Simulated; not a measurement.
# F8K2Sb2, a composed functional: a self-consistent calculation at fixed positions

Program: an electronic-structure code (development build), plane waves with its own PAW datasets. The cell is a known structure type with other elements put in, at an estimated volume. It was generated, and needn't be a real material.

## Input

Lengths are in Å, energies in eV and positions fractional. Keys for the starting density, mixing and convergence are left out.

```yaml
crystal:
  lattice:
    - [0.0, 6.237989, 0.0]
    - [6.237989, 0.0, 0.0]
    - [3.118995, 3.118995, -5.925569]
  atoms:
    - { symbol: F, position: [0.785, 0.285, 0.764] }
    - { symbol: F, position: [0.285, 0.451, 0.764] }
    - { symbol: F, position: [0.451, 0.951, 0.764] }
    - { symbol: F, position: [0.951, 0.785, 0.764] }
    - { symbol: F, position: [0.715, 0.549, 0.236] }
    - { symbol: F, position: [0.215, 0.715, 0.236] }
    - { symbol: F, position: [0.049, 0.215, 0.236] }
    - { symbol: F, position: [0.549, 0.049, 0.236] }
    - { symbol: K, position: [0.25, 0.25, 0.5] }
    - { symbol: K, position: [0.75, 0.75, 0.5] }
    - { symbol: Sb, position: [0.5, 0.0, 0.0] }
    - { symbol: Sb, position: [0.0, 0.5, 0.0] }
kpoints:
  mp_grid: { grid: [3, 3, 3], shift: [0.0, 0.0, 0.5] }
magnetization:
  spin_polarized: false
scf:
  occupations: { method: fermi_dirac }
  lower_state_search: "off"
hamiltonian:
  pseudopotentials: { kind: paw }
  xc: { exchange: b88, correlation: vwn5 }
basis:
  ecutwfc: 420
```

## Result

- Free energy: -22813.9685 eV per cell, -1901.1640 eV per atom (its zero depends on the PAW datasets)
- Energy extrapolated to zero smearing: -22813.9685 eV per cell
- Valence electrons: 104
- k-points at the start of the run: 6
- Spin: not polarised

Electrons near each atom are the smooth valence density's integral over a sphere (radii in Å: F 0.96, K 1.40, Sb 1.40). The spheres may overlap, only waves up to 11 Å⁻¹ are summed, and the values aren't ionic charges.

| Atom | Electrons |
|---|---|
| F 1 | 6.73 |
| F 2 | 6.73 |
| F 3 | 6.73 |
| F 4 | 6.73 |
| F 5 | 6.73 |
| F 6 | 6.73 |
| F 7 | 6.73 |
| F 8 | 6.73 |
| K 9 | 7.83 |
| K 10 | 7.83 |
| Sb 11 | 13.13 |
| Sb 12 | 13.13 |

Long-wave Fourier components of the smooth valence density, as its integral over the cell times exp(-iG·r), in electrons:

| h k l | d, Å | Re | Im |
|---|---|---|---|
| 0 0 1 | 5.926 | 14.5 | 0.00 |
| 1 -1 0 | 4.411 | -21.6 | 0.00 |
| 1 1 1 | 4.411 | -21.6 | 0.00 |
| 1 1 0 | 3.538 | -32.2 | 0.00 |
| 1 -1 1 | 3.538 | -32.2 | 0.00 |
| 1 -1 -1 | 3.538 | -32.2 | 0.00 |
| 1 1 2 | 3.538 | -32.2 | 0.00 |
| 0 2 1 | 3.119 | 5.79 | 0.00 |
| 2 0 1 | 3.119 | 5.79 | 0.00 |
| 0 0 2 | 2.963 | -15.9 | 0.00 |
| 0 2 0 | 2.760 | 5.10 | 0.00 |
| 0 2 2 | 2.760 | 5.10 | 0.00 |
| 2 0 0 | 2.760 | 5.10 | 0.00 |
| 2 0 2 | 2.760 | 5.10 | 0.00 |

This state isn't known to be the ground state.
